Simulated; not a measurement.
# Ca3V2O8, LDA +U: a self-consistent calculation at fixed positions

Program: an electronic-structure code (development build), plane waves with its own PAW datasets. The cell matches entry 9014364 of the Crystallography Open Database, at 1.000 times its volume per atom.

## Input

Lengths are in Å, energies in eV and positions fractional. Keys for the starting density, mixing and convergence are left out.

```yaml
crystal:
  lattice:
    - [4.83575, 2.71638, 0.0]
    - [4.83575, -2.71638, 0.0]
    - [3.20469, 0.0, -6.30343]
  atoms:
    - { symbol: Ca, position: [0.0, 0.0, 0.0] }
    - { symbol: Ca, position: [0.7997, 0.7997, 0.5998] }
    - { symbol: Ca, position: [0.2003, 0.2003, 0.4002] }
    - { symbol: V, position: [0.5926, 0.5926, 0.218] }
    - { symbol: V, position: [0.4074, 0.4074, 0.782] }
    - { symbol: O, position: [0.734, 0.734, 0.293] }
    - { symbol: O, position: [0.266, 0.266, 0.707] }
    - { symbol: O, position: [0.674, 0.674, 0.958] }
    - { symbol: O, position: [0.326, 0.326, 0.042] }
    - { symbol: O, position: [0.7867, 0.2487, 0.6942] }
    - { symbol: O, position: [0.7513, 0.2133, 0.3058] }
    - { symbol: O, position: [0.2133, 0.7513, 0.3058] }
    - { symbol: O, position: [0.2487, 0.7867, 0.6942] }
kpoints:
  mp_grid: { grid: [4, 4, 3], shift: [0.5, 0.5, 0.5] }
magnetization:
  spin_polarized: false
scf:
  occupations: { method: fermi_dirac, width: 0.1123 }
  lower_state_search: "off"
hamiltonian:
  pseudopotentials: { kind: paw }
  xc: lda
  hubbard:
    projectors: all-electron-ortho-atomic
    sites: [{ species: V, l: d, u: 2.15, j: 0.9 }]
basis:
  ecutwfc: 420
```

## Result

- Free energy: -15495.1083 eV per cell, -1191.9314 eV per atom (its zero depends on the PAW datasets)
- Energy extrapolated to zero smearing: -15495.1083 eV per cell
- Valence electrons: 104
- k-points at the start of the run: 16
- Spin: not polarised

Electrons near each atom are the smooth valence density's integral over a sphere (radii in Å: Ca 1.40, V 1.40, O 0.95). The spheres may overlap, only waves up to 11 Å⁻¹ are summed, and the values aren't ionic charges.

| Atom | Electrons |
|---|---|
| Ca 1 | 8.45 |
| Ca 2 | 8.49 |
| Ca 3 | 8.49 |
| V 4 | 15.06 |
| V 5 | 15.06 |
| O 6 | 5.73 |
| O 7 | 5.73 |
| O 8 | 5.74 |
| O 9 | 5.74 |
| O 10 | 5.68 |
| O 11 | 5.68 |
| O 12 | 5.68 |
| O 13 | 5.68 |

Eigenvalues of the Hubbard occupation matrices (for one spin):

- V 4 3d: 0.31 0.31 0.36 0.36 0.37
- V 5 3d: 0.31 0.31 0.36 0.36 0.37

Long-wave Fourier components of the smooth valence density, as its integral over the cell times exp(-iG·r), in electrons:

| h k l | d, Å | Re | Im |
|---|---|---|---|
| 0 0 1 | 6.303 | -0.53 | 0.00 |
| 1 1 1 | 4.682 | -10.6 | 0.00 |
| 0 1 0 | 4.596 | -8.68 | 0.00 |
| 1 0 0 | 4.596 | -8.68 | 0.00 |
| 1 1 0 | 4.311 | 7.74 | 0.00 |
| 0 1 1 | 4.232 | 5.70 | 0.00 |
| 1 0 1 | 4.232 | 5.70 | 0.00 |
| 1 1 2 | 3.375 | -11.8 | 0.00 |
| 0 1 -1 | 3.349 | -14.5 | 0.00 |
| 1 0 -1 | 3.349 | -14.5 | 0.00 |
| 0 0 2 | 3.152 | -20.3 | 0.00 |
| 1 1 -1 | 2.983 | 20.1 | 0.00 |
| 0 1 2 | 2.953 | 19.4 | 0.00 |
| 1 0 2 | 2.953 | 19.4 | 0.00 |

This state isn't known to be the ground state.
